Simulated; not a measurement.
# PdZn15O16, r2SCAN: a self-consistent calculation at fixed positions

Program: an electronic-structure code (development build), plane waves with its own PAW datasets. The cell is a crystal's, with a point defect. It was generated, and needn't be a real material.

## Input

Lengths are in Å, energies in eV and positions fractional. Keys for the starting density, mixing and convergence are left out.

```yaml
crystal:
  lattice:
    - [6.55001245, 0.0, 0.0]
    - [-3.27500622, 5.67247717, 0.0]
    - [0.0, 0.0, 10.5782701]
  atoms:
    - { symbol: Pd, position: [0.166666667, 0.833333333, 0.0], spin: 2.0 }
    - { symbol: Zn, position: [0.166666667, 0.833333333, 0.5] }
    - { symbol: Zn, position: [0.166666667, 0.333333333, 0.0] }
    - { symbol: Zn, position: [0.166666667, 0.333333333, 0.5] }
    - { symbol: Zn, position: [0.666666667, 0.833333333, 0.0] }
    - { symbol: Zn, position: [0.666666667, 0.833333333, 0.5] }
    - { symbol: Zn, position: [0.666666667, 0.333333333, 0.0] }
    - { symbol: Zn, position: [0.666666667, 0.333333333, 0.5] }
    - { symbol: Zn, position: [0.333333333, 0.666666667, 0.25] }
    - { symbol: Zn, position: [0.333333333, 0.666666667, 0.75] }
    - { symbol: Zn, position: [0.333333333, 0.166666667, 0.25] }
    - { symbol: Zn, position: [0.333333333, 0.166666667, 0.75] }
    - { symbol: Zn, position: [0.833333333, 0.666666667, 0.25] }
    - { symbol: Zn, position: [0.833333333, 0.666666667, 0.75] }
    - { symbol: Zn, position: [0.833333333, 0.166666667, 0.25] }
    - { symbol: Zn, position: [0.833333333, 0.166666667, 0.75] }
    - { symbol: O, position: [0.166666667, 0.833333333, 0.193914094] }
    - { symbol: O, position: [0.166666667, 0.833333333, 0.6895] }
    - { symbol: O, position: [0.166666667, 0.333333333, 0.1895] }
    - { symbol: O, position: [0.166666667, 0.333333333, 0.6895] }
    - { symbol: O, position: [0.666666667, 0.833333333, 0.1895] }
    - { symbol: O, position: [0.666666667, 0.833333333, 0.6895] }
    - { symbol: O, position: [0.666666667, 0.333333333, 0.1895] }
    - { symbol: O, position: [0.666666667, 0.333333333, 0.6895] }
    - { symbol: O, position: [0.333333333, 0.666666667, 0.4395] }
    - { symbol: O, position: [0.337231869, 0.662768131, 0.938084831] }
    - { symbol: O, position: [0.333333333, 0.166666667, 0.4395] }
    - { symbol: O, position: [0.337231869, 0.174463739, 0.938084831] }
    - { symbol: O, position: [0.833333333, 0.666666667, 0.4395] }
    - { symbol: O, position: [0.825536261, 0.662768131, 0.938084831] }
    - { symbol: O, position: [0.833333333, 0.166666667, 0.4395] }
    - { symbol: O, position: [0.833333333, 0.166666667, 0.9395] }
kpoints:
  mp_grid: { grid: [3, 3, 2], shift: [0.0, 0.0, 0.5] }
magnetization:
  spin_polarized: true
scf:
  occupations: { method: fermi_dirac, width: 0.0722 }
hamiltonian:
  pseudopotentials: { kind: paw }
  xc: r2scan
basis:
  ecutwfc: 500
```

## Result

- Free energy: -65974.0108 eV per cell, -2061.6878 eV per atom (its zero depends on the PAW datasets)
- Energy extrapolated to zero smearing: -65973.9827 eV per cell
- Valence electrons: 294
- k-points at the start of the run: 4
- Spin: collinear

Electrons near each atom are the smooth valence density's integral over a sphere (radii in Å: Pd 1.40, Zn 1.40, O 0.95). The spheres may overlap, only waves up to 11 Å⁻¹ are summed, and the values aren't ionic charges. The spin moments are the program's own, from other spheres that don't overlap.

| Atom | Electrons | Spin moment, μB |
|---|---|---|
| Pd 1 | 17.39 | 1.11 |
| Zn 2 | 11.67 | 0.00 |
| Zn 3 | 11.72 | 0.01 |
| Zn 4 | 11.67 | 0.00 |
| Zn 5 | 11.72 | 0.01 |
| Zn 6 | 11.67 | 0.00 |
| Zn 7 | 11.72 | 0.01 |
| Zn 8 | 11.67 | 0.00 |
| Zn 9 | 11.69 | 0.00 |
| Zn 10 | 11.69 | 0.00 |
| Zn 11 | 11.69 | 0.00 |
| Zn 12 | 11.69 | 0.00 |
| Zn 13 | 11.69 | 0.00 |
| Zn 14 | 11.69 | 0.00 |
| Zn 15 | 11.68 | 0.00 |
| Zn 16 | 11.68 | 0.00 |
| O 17 | 5.73 | 0.17 |
| O 18 | 5.73 | 0.00 |
| O 19 | 5.73 | 0.00 |
| O 20 | 5.73 | 0.00 |
| O 21 | 5.73 | 0.00 |
| O 22 | 5.73 | 0.00 |
| O 23 | 5.73 | 0.00 |
| O 24 | 5.73 | 0.00 |
| O 25 | 5.73 | 0.01 |
| O 26 | 5.73 | 0.17 |
| O 27 | 5.73 | 0.01 |
| O 28 | 5.73 | 0.17 |
| O 29 | 5.73 | 0.01 |
| O 30 | 5.73 | 0.17 |
| O 31 | 5.72 | 0.00 |
| O 32 | 5.72 | 0.00 |

Long-wave Fourier components of the smooth valence density, as its integral over the cell times exp(-iG·r), in electrons:

| h k l | d, Å | Re | Im |
|---|---|---|---|
| 0 0 1 | 10.578 | 5.48 | 0.09 |
| 1 0 0 | 5.673 | 2.04 | -4.07 |
| 1 -1 0 | 5.673 | -2.04 | -4.07 |
| 0 1 0 | 5.673 | 2.04 | 4.07 |
| 0 0 2 | 5.289 | 4.52 | 0.42 |
| 1 0 1 | 4.999 | 1.80 | -3.99 |
| 1 0 -1 | 4.999 | 2.01 | -3.54 |
| 1 -1 1 | 4.999 | -2.01 | -3.54 |
| 1 -1 -1 | 4.999 | -1.80 | -3.99 |
| 0 1 1 | 4.999 | 2.01 | 3.54 |
| 0 1 -1 | 4.999 | 1.80 | 3.99 |
| 1 0 2 | 3.868 | 1.76 | -3.43 |
| 1 0 -2 | 3.868 | 1.65 | -2.95 |
| 1 -1 2 | 3.868 | -1.65 | -2.95 |

This state isn't known to be the ground state.
